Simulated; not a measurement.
# Er2Ge2Ti2, PBE: a self-consistent calculation at fixed positions

Program: an electronic-structure code (development build), plane waves with its own PAW datasets. The cell matches entry 1526900 of the Crystallography Open Database, at 0.987 times its volume per atom.

## Input

Lengths are in Å, energies in eV and positions fractional. Keys for the starting density, mixing and convergence are left out.

```yaml
crystal:
  lattice:
    - [3.98398088, 0.0, 0.0]
    - [0.0, 3.98398088, 0.0]
    - [0.0, 0.0, 7.49000354]
  atoms:
    - { symbol: Er, position: [0.25, 0.25, 0.657] }
    - { symbol: Er, position: [0.75, 0.75, 0.343] }
    - { symbol: Ge, position: [0.25, 0.25, 0.254] }
    - { symbol: Ge, position: [0.75, 0.75, 0.746] }
    - { symbol: Ti, position: [0.75, 0.25, 0.0] }
    - { symbol: Ti, position: [0.25, 0.75, 0.0] }
kpoints:
  mp_grid: { grid: [5, 5, 3], shift: [0.5, 0.5, 0.5] }
magnetization:
  spin_polarized: false
scf:
  occupations: { method: fermi_dirac, width: 0.0145 }
  lower_state_search: "off"
hamiltonian:
  pseudopotentials: { kind: paw }
  xc: pbe
basis:
  ecutwfc: 420
```

## Result

- Free energy: -37764.2598 eV per cell, -6294.0433 eV per atom (its zero depends on the PAW datasets)
- Energy extrapolated to zero smearing: -37764.2353 eV per cell
- Valence electrons: 96
- k-points at the start of the run: 12
- Spin: not polarised

Electrons near each atom are the smooth valence density's integral over a sphere (radii in Å: Er 1.40, Ge 1.40, Ti 1.40). The spheres may overlap, only waves up to 11 Å⁻¹ are summed, and the values aren't ionic charges.

| Atom | Electrons |
|---|---|
| Er 1 | 20.07 |
| Er 2 | 20.07 |
| Ge 3 | 13.22 |
| Ge 4 | 13.22 |
| Ti 5 | 10.93 |
| Ti 6 | 10.93 |

Long-wave Fourier components of the smooth valence density, as its integral over the cell times exp(-iG·r), in electrons:

| h k l | d, Å | Re | Im |
|---|---|---|---|
| 0 0 1 | 7.490 | -1.11 | 0.00 |
| 0 0 2 | 3.745 | -17.8 | 0.00 |
| 0 1 1 | 3.517 | 5.51 | 0.00 |
| 0 1 -1 | 3.517 | -5.51 | 0.00 |
| 1 0 1 | 3.517 | 5.51 | 0.00 |
| 1 0 -1 | 3.517 | -5.51 | 0.00 |
| 1 1 0 | 2.817 | -32.9 | 0.00 |
| 1 -1 0 | 2.817 | 32.9 | 0.00 |
| 0 1 2 | 2.729 | -24.0 | 0.00 |
| 0 1 -2 | 2.729 | 24.0 | 0.00 |
| 1 0 2 | 2.729 | -24.0 | 0.00 |
| 1 0 -2 | 2.729 | 24.0 | 0.00 |
| 1 1 1 | 2.637 | 28.1 | 0.00 |
| 1 1 -1 | 2.637 | 28.1 | 0.00 |

This state isn't known to be the ground state.
